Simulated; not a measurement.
# Si2Sn2Ca2O10, a composed functional: a self-consistent calculation at fixed positions

Program: an electronic-structure code (development build), plane waves with its own PAW datasets. The cell is disordered. It was generated, and needn't be a real material.

## Input

Lengths are in Å, energies in eV and positions fractional. Keys for the starting density, mixing and convergence are left out.

```yaml
crystal:
  lattice:
    - [6.351858, -0.483117, -0.494482]
    - [0.612478, 5.797105, -0.621]
    - [0.135761, 0.450503, 5.964341]
  atoms:
    - { symbol: Si, position: [0.156774, 0.702339, 0.138691] }
    - { symbol: Si, position: [0.811732, 0.299911, 0.224901] }
    - { symbol: Sn, position: [0.034749, 0.993759, 0.497472] }
    - { symbol: Sn, position: [0.084926, 0.506593, 0.589183] }
    - { symbol: Ca, position: [0.547084, 0.195476, 0.624575] }
    - { symbol: Ca, position: [0.263324, 0.189425, 0.091573] }
    - { symbol: O, position: [0.929803, 0.229227, 0.811025] }
    - { symbol: O, position: [0.811588, 0.710631, 0.095183] }
    - { symbol: O, position: [0.923661, 0.802492, 0.818865] }
    - { symbol: O, position: [0.789892, 0.519746, 0.833211] }
    - { symbol: O, position: [0.534413, 0.834275, 0.084933] }
    - { symbol: O, position: [0.504759, 0.807845, 0.395469] }
    - { symbol: O, position: [0.385884, 0.52377, 0.367842] }
    - { symbol: O, position: [0.762654, 0.637309, 0.39477] }
    - { symbol: O, position: [0.75365, 0.012223, 0.982798] }
    - { symbol: O, position: [0.501671, 0.602592, 0.859183] }
kpoints:
  mp_grid: { grid: [3, 3, 3], shift: [0.0, 0.5, 0.5] }
magnetization:
  spin_polarized: false
scf:
  occupations: { method: gaussian, width: 0.0596 }
  lower_state_search: "off"
hamiltonian:
  pseudopotentials: { kind: paw }
  xc:
    exchange: { pbe: { weight: 1.0, kappa: 1.155, mu: 0.1035 } }
    correlation: pbe
basis:
  ecutwfc: 420
```

## Result

- Free energy: -22198.6911 eV per cell, -1387.4182 eV per atom (its zero depends on the PAW datasets)
- Energy extrapolated to zero smearing: -22198.6858 eV per cell
- Valence electrons: 116
- k-points at the start of the run: 14
- Spin: not polarised

Electrons near each atom are the smooth valence density's integral over a sphere (radii in Å: Si 1.40, Sn 1.40, Ca 1.40, O 0.95). The spheres may overlap, only waves up to 11 Å⁻¹ are summed, and the values aren't ionic charges.

| Atom | Electrons |
|---|---|
| Si 1 | 2.94 |
| Si 2 | 2.94 |
| Sn 3 | 12.21 |
| Sn 4 | 12.15 |
| Ca 5 | 8.36 |
| Ca 6 | 8.42 |
| O 7 | 5.43 |
| O 8 | 5.33 |
| O 9 | 5.39 |
| O 10 | 5.31 |
| O 11 | 5.27 |
| O 12 | 5.29 |
| O 13 | 5.43 |
| O 14 | 5.35 |
| O 15 | 5.34 |
| O 16 | 5.28 |

Long-wave Fourier components of the smooth valence density, as its integral over the cell times exp(-iG·r), in electrons:

| h k l | d, Å | Re | Im |
|---|---|---|---|
| 1 0 0 | 6.374 | 9.37 | 10.1 |
| 0 0 1 | 5.970 | -5.63 | 5.49 |
| 0 1 0 | 5.856 | -3.52 | 9.32 |
| 1 0 -1 | 4.492 | -0.49 | -0.37 |
| 1 1 0 | 4.391 | -8.09 | -1.05 |
| 1 -1 0 | 4.238 | 12.2 | 4.58 |
| 0 1 -1 | 4.237 | -3.47 | 7.00 |
| 1 0 1 | 4.234 | -14.7 | 21.9 |
| 0 1 1 | 4.126 | 13.7 | -3.34 |
| 1 1 -1 | 3.644 | -1.65 | -10.5 |
| 1 -1 -1 | 3.489 | 1.75 | 10.6 |
| 1 1 1 | 3.439 | -15.4 | -0.18 |
| 1 -1 1 | 3.423 | 8.70 | -5.86 |
| 2 0 0 | 3.187 | 12.9 | 1.88 |

This state isn't known to be the ground state.
